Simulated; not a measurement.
# P10Cd6, PBE: a self-consistent calculation at fixed positions

Program: an electronic-structure code (development build), plane waves with its own PAW datasets. The cell is a known structure type with other elements put in, at an estimated volume. It was generated, and needn't be a real material.

## Input

Lengths are in Å, energies in eV and positions fractional. Keys for the starting density, mixing and convergence are left out.

```yaml
crystal:
  lattice:
    - [0.0, 7.573822, 0.0]
    - [7.573822, 0.0, 0.0]
    - [3.786911, 3.786911, -6.798312]
  atoms:
    - { symbol: P, position: [0.8112, 0.3112, 0.7066] }
    - { symbol: P, position: [0.3112, 0.4822, 0.7066] }
    - { symbol: P, position: [0.4822, 0.9822, 0.7066] }
    - { symbol: P, position: [0.9822, 0.8112, 0.7066] }
    - { symbol: P, position: [0.6888, 0.5178, 0.2934] }
    - { symbol: P, position: [0.1888, 0.6888, 0.2934] }
    - { symbol: P, position: [0.0178, 0.1888, 0.2934] }
    - { symbol: P, position: [0.5178, 0.0178, 0.2934] }
    - { symbol: P, position: [0.0, 0.0, 0.0] }
    - { symbol: P, position: [0.5, 0.5, 0.0] }
    - { symbol: Cd, position: [0.25, 0.25, 0.5] }
    - { symbol: Cd, position: [0.75, 0.75, 0.5] }
    - { symbol: Cd, position: [0.8677, 0.3677, 0.0] }
    - { symbol: Cd, position: [0.3677, 0.1323, 0.0] }
    - { symbol: Cd, position: [0.1323, 0.6323, 0.0] }
    - { symbol: Cd, position: [0.6323, 0.8677, 0.0] }
kpoints:
  mp_grid: { grid: [3, 3, 3], shift: [0.0, 0.0, 0.5] }
magnetization:
  spin_polarized: false
scf:
  occupations: { method: fermi_dirac, width: 0.019 }
  lower_state_search: "off"
hamiltonian:
  pseudopotentials: { kind: paw }
  xc: pbe
basis:
  ecutwfc: 420
```

## Result

- Free energy: -57068.8411 eV per cell, -3566.8026 eV per atom (its zero depends on the PAW datasets)
- Energy extrapolated to zero smearing: -57068.8294 eV per cell
- Valence electrons: 170
- k-points at the start of the run: 6
- Spin: not polarised

Electrons near each atom are the smooth valence density's integral over a sphere (radii in Å: P 1.39, Cd 1.40). The spheres may overlap, only waves up to 11 Å⁻¹ are summed, and the values aren't ionic charges.

| Atom | Electrons |
|---|---|
| P 1 | 3.90 |
| P 2 | 3.90 |
| P 3 | 3.90 |
| P 4 | 3.90 |
| P 5 | 3.90 |
| P 6 | 3.90 |
| P 7 | 3.90 |
| P 8 | 3.90 |
| P 9 | 3.89 |
| P 10 | 3.89 |
| Cd 11 | 18.46 |
| Cd 12 | 18.46 |
| Cd 13 | 18.62 |
| Cd 14 | 18.62 |
| Cd 15 | 18.62 |
| Cd 16 | 18.62 |

Long-wave Fourier components of the smooth valence density, as its integral over the cell times exp(-iG·r), in electrons:

| h k l | d, Å | Re | Im |
|---|---|---|---|
| 0 0 1 | 6.798 | 35.8 | 0.00 |
| 1 1 1 | 5.356 | 2.74 | 0.00 |
| 1 -1 0 | 5.356 | 2.74 | 0.00 |
| 1 1 0 | 4.207 | -53.6 | 0.00 |
| 1 1 2 | 4.207 | -53.6 | 0.00 |
| 1 -1 1 | 4.207 | -53.6 | 0.00 |
| 1 -1 -1 | 4.207 | -53.6 | 0.00 |
| 0 2 1 | 3.787 | 20.3 | 0.00 |
| 2 0 1 | 3.787 | 20.3 | 0.00 |
| 0 0 2 | 3.399 | 76.3 | 0.00 |
| 0 2 0 | 3.308 | -27.6 | 0.00 |
| 0 2 2 | 3.308 | -27.6 | 0.00 |
| 2 0 0 | 3.308 | -27.6 | 0.00 |
| 2 0 2 | 3.308 | -27.6 | 0.00 |

This state isn't known to be the ground state.
